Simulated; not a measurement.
# O4Cl2Cd2Bi2, r2SCAN: a self-consistent calculation at fixed positions

Program: an electronic-structure code (development build), plane waves with its own PAW datasets. The cell matches entry 2012362 of the Crystallography Open Database, at 0.994 times its volume per atom.

## Input

Lengths are in Å, energies in eV and positions fractional. Keys for the starting density, mixing and convergence are left out.

```yaml
crystal:
  lattice:
    - [7.572795, 0.0, 0.0]
    - [0.0, 4.131514, 0.0]
    - [-1.208665, 0.0, 5.925399]
  atoms:
    - { symbol: O, position: [0.864, 0.25, 0.513] }
    - { symbol: O, position: [0.136, 0.75, 0.487] }
    - { symbol: O, position: [0.4, 0.25, 0.555] }
    - { symbol: O, position: [0.6, 0.75, 0.445] }
    - { symbol: Cl, position: [0.8182, 0.75, 0.036] }
    - { symbol: Cl, position: [0.1818, 0.25, 0.964] }
    - { symbol: Cd, position: [0.9092, 0.75, 0.6637] }
    - { symbol: Cd, position: [0.0908, 0.25, 0.3363] }
    - { symbol: Bi, position: [0.5954, 0.25, 0.3101] }
    - { symbol: Bi, position: [0.4046, 0.75, 0.6899] }
kpoints:
  mp_grid: { grid: [3, 4, 3], shift: [0.5, 0.0, 0.0] }
magnetization:
  spin_polarized: false
scf:
  occupations: { method: fermi_dirac }
  lower_state_search: "off"
hamiltonian:
  pseudopotentials: { kind: paw }
  xc: r2scan
basis:
  ecutwfc: 500
```

## Result

- Free energy: -45803.0275 eV per cell, -4580.3028 eV per atom (its zero depends on the PAW datasets)
- Energy extrapolated to zero smearing: -45803.0275 eV per cell
- Valence electrons: 108
- k-points at the start of the run: 15
- Spin: not polarised

Electrons near each atom are the smooth valence density's integral over a sphere (radii in Å: O 0.95, Cl 1.28, Cd 1.40, Bi 1.40). The spheres may overlap, only waves up to 11 Å⁻¹ are summed, and the values aren't ionic charges.

| Atom | Electrons |
|---|---|
| O 1 | 5.69 |
| O 2 | 5.69 |
| O 3 | 5.71 |
| O 4 | 5.71 |
| Cl 5 | 6.24 |
| Cl 6 | 6.24 |
| Cd 7 | 18.70 |
| Cd 8 | 18.70 |
| Bi 9 | 12.75 |
| Bi 10 | 12.75 |

Long-wave Fourier components of the smooth valence density, as the integral over the cell of the density times exp(-iG·r), in electrons:

| h k l | d, Å | Re | Im |
|---|---|---|---|
| 1 0 0 | 7.420 | 13.0 | 0.00 |
| 0 0 1 | 5.925 | -37.6 | 0.00 |
| 1 0 -1 | 5.160 | -2.22 | 0.00 |
| 1 0 1 | 4.236 | -3.02 | 0.00 |
| 2 0 0 | 3.710 | 15.3 | 0.00 |
| 1 1 0 | 3.610 | -12.0 | 0.00 |
| 1 -1 0 | 3.610 | 12.0 | 0.00 |
| 2 0 -1 | 3.472 | 25.3 | 0.00 |
| 0 1 1 | 3.389 | -35.3 | 0.00 |
| 0 1 -1 | 3.389 | 35.3 | 0.00 |
| 1 1 -1 | 3.225 | 4.28 | 0.00 |
| 1 -1 -1 | 3.225 | -4.28 | 0.00 |
| 1 0 -2 | 2.963 | -5.58 | 0.00 |
| 0 0 2 | 2.963 | -1.80 | 0.00 |

This state isn't known to be the ground state.
